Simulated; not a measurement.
# Tm2Cs2S6Zn2, a composed functional: a self-consistent calculation at fixed positions

Program: an electronic-structure code (development build), plane waves with its own PAW datasets. The cell is a known structure type with other elements put in, then strained and with its atoms displaced. It was generated, and needn't be a real material.

## Input

Lengths are in Å, energies in eV and positions fractional. Keys for the starting density, mixing and convergence are left out.

```yaml
crystal:
  lattice:
    - [3.877352, -0.007277, 0.002788]
    - [1.952707, -7.45545, -0.001641]
    - [-0.00735, -0.004149, -10.174992]
  atoms:
    - { symbol: Tm, position: [0.0021, 0.02705, 0.998146] }
    - { symbol: Tm, position: [0.99649, 0.967783, 0.520843] }
    - { symbol: Cs, position: [0.73632, 0.539918, 0.726938] }
    - { symbol: Cs, position: [0.281462, 0.468145, 0.252685] }
    - { symbol: S, position: [0.413582, 0.216323, 0.942157] }
    - { symbol: S, position: [0.624039, 0.757755, 0.454683] }
    - { symbol: S, position: [0.535386, 0.77289, 0.074699] }
    - { symbol: S, position: [0.383703, 0.243751, 0.571128] }
    - { symbol: S, position: [0.125409, 0.878175, 0.764512] }
    - { symbol: S, position: [0.91557, 0.136938, 0.266741] }
    - { symbol: Zn, position: [0.392094, 0.088449, 0.749477] }
    - { symbol: Zn, position: [0.593872, 0.943716, 0.268764] }
kpoints:
  mp_grid: { grid: [5, 3, 2], shift: [0.0, 0.5, 0.0] }
magnetization:
  spin_polarized: false
scf:
  occupations: { method: fermi_dirac }
  lower_state_search: "off"
hamiltonian:
  pseudopotentials: { kind: paw }
  xc: { exchange: rpbe, correlation: vwn5 }
basis:
  ecutwfc: 420
```

## Result

- Free energy: -49761.8912 eV per cell, -4146.8243 eV per atom (its zero depends on the PAW datasets)
- Energy extrapolated to zero smearing: -49761.4732 eV per cell
- Valence electrons: 124
- k-points at the start of the run: 16
- Spin: not polarised

Electrons near each atom are the smooth valence density's integral over a sphere (radii in Å: Tm 1.40, Cs 1.40, S 1.32, Zn 1.40). The spheres may overlap, only waves up to 11 Å⁻¹ are summed, and the values aren't ionic charges.

| Atom | Electrons |
|---|---|
| Tm 1 | 21.08 |
| Tm 2 | 20.98 |
| Cs 3 | 6.77 |
| Cs 4 | 6.76 |
| S 5 | 5.65 |
| S 6 | 5.55 |
| S 7 | 5.38 |
| S 8 | 5.46 |
| S 9 | 5.65 |
| S 10 | 5.52 |
| Zn 11 | 11.88 |
| Zn 12 | 11.50 |

Long-wave Fourier components of the smooth valence density, as its integral over the cell times exp(-iG·r), in electrons:

| h k l | d, Å | Re | Im |
|---|---|---|---|
| 0 0 1 | 10.175 | -2.78 | 3.43 |
| 0 1 0 | 7.452 | 57.0 | -1.25 |
| 0 1 1 | 6.014 | 7.60 | -5.28 |
| 0 1 -1 | 6.010 | -4.98 | -10.3 |
| 0 0 2 | 5.088 | 10.6 | -3.75 |
| 0 1 2 | 4.203 | 24.9 | 2.86 |
| 0 1 -2 | 4.200 | 22.4 | 2.47 |
| 1 1 0 | 3.756 | 13.4 | -0.08 |
| 1 0 0 | 3.749 | 12.5 | -2.15 |
| 0 2 0 | 3.726 | 37.1 | -1.97 |
| 1 1 -1 | 3.525 | -2.88 | -8.10 |
| 1 1 1 | 3.522 | 8.31 | -5.97 |
| 1 0 -1 | 3.520 | -9.72 | -6.18 |
| 1 0 1 | 3.516 | 9.59 | -0.56 |

This state isn't known to be the ground state.
